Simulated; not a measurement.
# GaN2, PBE: a self-consistent calculation at fixed positions

Program: an electronic-structure code (development build), plane waves with its own PAW datasets. The cell is a crystal's, with a point defect. It was generated, and needn't be a real material.

## Input

Lengths are in Å, energies in eV and positions fractional. Keys for the starting density, mixing and convergence are left out.

```yaml
crystal:
  lattice:
    - [3.183288, -0.03111, 0.02257]
    - [-1.618587, 2.855499, -0.0547]
    - [0.036757, -0.081644, 5.270818]
  atoms:
    - { symbol: Ga, position: [0.374073, 0.74176, 0.084342] }
    - { symbol: "N", position: [0.693787, 0.425773, 0.97237] }
    - { symbol: "N", position: [0.328146, 0.745789, 0.469746] }
kpoints:
  mp_grid: { grid: [6, 6, 4], shift: [0.5, 0.5, 0.0] }
magnetization:
  spin_polarized: false
scf:
  occupations: { method: fermi_dirac }
  lower_state_search: "off"
hamiltonian:
  pseudopotentials: { kind: paw }
  xc: pbe
basis:
  ecutwfc: 420
```

## Result

- Free energy: -4545.2096 eV per cell, -1515.0699 eV per atom (its zero depends on the PAW datasets)
- Energy extrapolated to zero smearing: -4545.1481 eV per cell
- Valence electrons: 23
- k-points at the start of the run: 72
- Spin: not polarised

Electrons near each atom are the smooth valence density's integral over a sphere (radii in Å: Ga 1.40, N 1.02). The spheres may overlap, only waves up to 11 Å⁻¹ are summed, and the values aren't ionic charges.

| Atom | Electrons |
|---|---|
| Ga 1 | 12.74 |
| N 2 | 4.72 |
| N 3 | 4.18 |

Long-wave Fourier components of the smooth valence density, as its integral over the cell times exp(-iG·r), in electrons:

| h k l | d, Å | Re | Im |
|---|---|---|---|
| 0 0 1 | 5.269 | 9.71 | -5.64 |
| 0 1 0 | 2.838 | -3.43 | 10.3 |
| 1 -1 0 | 2.799 | -8.83 | 4.73 |
| 1 0 0 | 2.754 | -8.53 | -5.81 |
| 0 0 2 | 2.634 | 9.51 | -5.34 |
| 0 1 -1 | 2.531 | -7.71 | 3.35 |
| 1 -1 1 | 2.500 | 0.97 | 4.32 |
| 0 1 1 | 2.468 | 2.07 | 3.01 |
| 1 -1 -1 | 2.445 | -6.47 | -1.96 |
| 1 0 -1 | 2.444 | -0.86 | -3.13 |
| 1 0 1 | 2.438 | -8.34 | 2.79 |
| 0 1 -2 | 1.961 | -7.53 | 4.42 |
| 1 -1 2 | 1.945 | 0.85 | 4.84 |
| 1 0 -2 | 1.907 | 0.54 | -5.69 |

This state isn't known to be the ground state.
